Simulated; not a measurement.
# Be2O2, a composed functional: a self-consistent calculation at fixed positions

Program: an electronic-structure code (development build), plane waves with its own PAW datasets. The cell matches entry 9015191 of the Crystallography Open Database, at 1.040 times its volume per atom.

## Input

Lengths are in Å, energies in eV and positions fractional. Keys for the starting density, mixing and convergence are left out.

```yaml
crystal:
  lattice:
    - [2.73393, 0.0, 0.0]
    - [-1.366965, 2.367656, 0.0]
    - [0.0, 0.0, 4.435404]
  atoms:
    - { symbol: Be, position: [0.33333, 0.66667, 0.0] }
    - { symbol: Be, position: [0.66666, 0.33333, 0.5] }
    - { symbol: O, position: [0.33333, 0.66667, 0.3784] }
    - { symbol: O, position: [0.66666, 0.33333, 0.8784] }
kpoints:
  mp_grid: { grid: [7, 7, 4], shift: [0.0, 0.0, 0.5] }
magnetization:
  spin_polarized: false
scf:
  occupations: { method: fermi_dirac }
  lower_state_search: "off"
hamiltonian:
  pseudopotentials: { kind: paw }
  xc:
    exchange: { pbe: { weight: 1.0, kappa: 0.865, mu: 0.2274 } }
    correlation: pbe
basis:
  ecutwfc: 420
```

## Result

- Free energy: -1328.7664 eV per cell, -332.1916 eV per atom (its zero depends on the PAW datasets)
- Energy extrapolated to zero smearing: -1328.7664 eV per cell
- Valence electrons: 16
- k-points at the start of the run: 16
- Spin: not polarised

Electrons near each atom are the smooth valence density's integral over a sphere (radii in Å: Be 1.31, O 0.95). The spheres may overlap, only waves up to 11 Å⁻¹ are summed, and the values aren't ionic charges.

| Atom | Electrons |
|---|---|
| Be 1 | 4.13 |
| Be 2 | 4.13 |
| O 3 | 5.91 |
| O 4 | 5.91 |

Long-wave Fourier components of the smooth valence density, as its integral over the cell times exp(-iG·r), in electrons:

| h k l | d, Å | Re | Im |
|---|---|---|---|
| 0 1 0 | 2.368 | -4.04 | 0.00 |
| 1 0 0 | 2.368 | -4.04 | 0.00 |
| 1 -1 0 | 2.368 | -4.04 | 0.00 |
| 0 0 2 | 2.218 | 0.68 | 7.06 |
| 1 0 1 | 2.089 | -3.93 | 3.86 |
| 1 0 -1 | 2.089 | 3.93 | 3.86 |
| 1 -1 1 | 2.089 | 3.93 | -3.86 |
| 1 -1 -1 | 2.089 | -3.93 | -3.86 |
| 0 1 1 | 2.089 | 3.93 | -3.86 |
| 0 1 -1 | 2.089 | -3.93 | -3.86 |
| 0 1 2 | 1.619 | -0.10 | -2.12 |
| 0 1 -2 | 1.619 | -0.10 | 2.12 |
| 1 0 2 | 1.619 | -0.10 | -2.12 |
| 1 0 -2 | 1.619 | -0.10 | 2.12 |

This state isn't known to be the ground state.
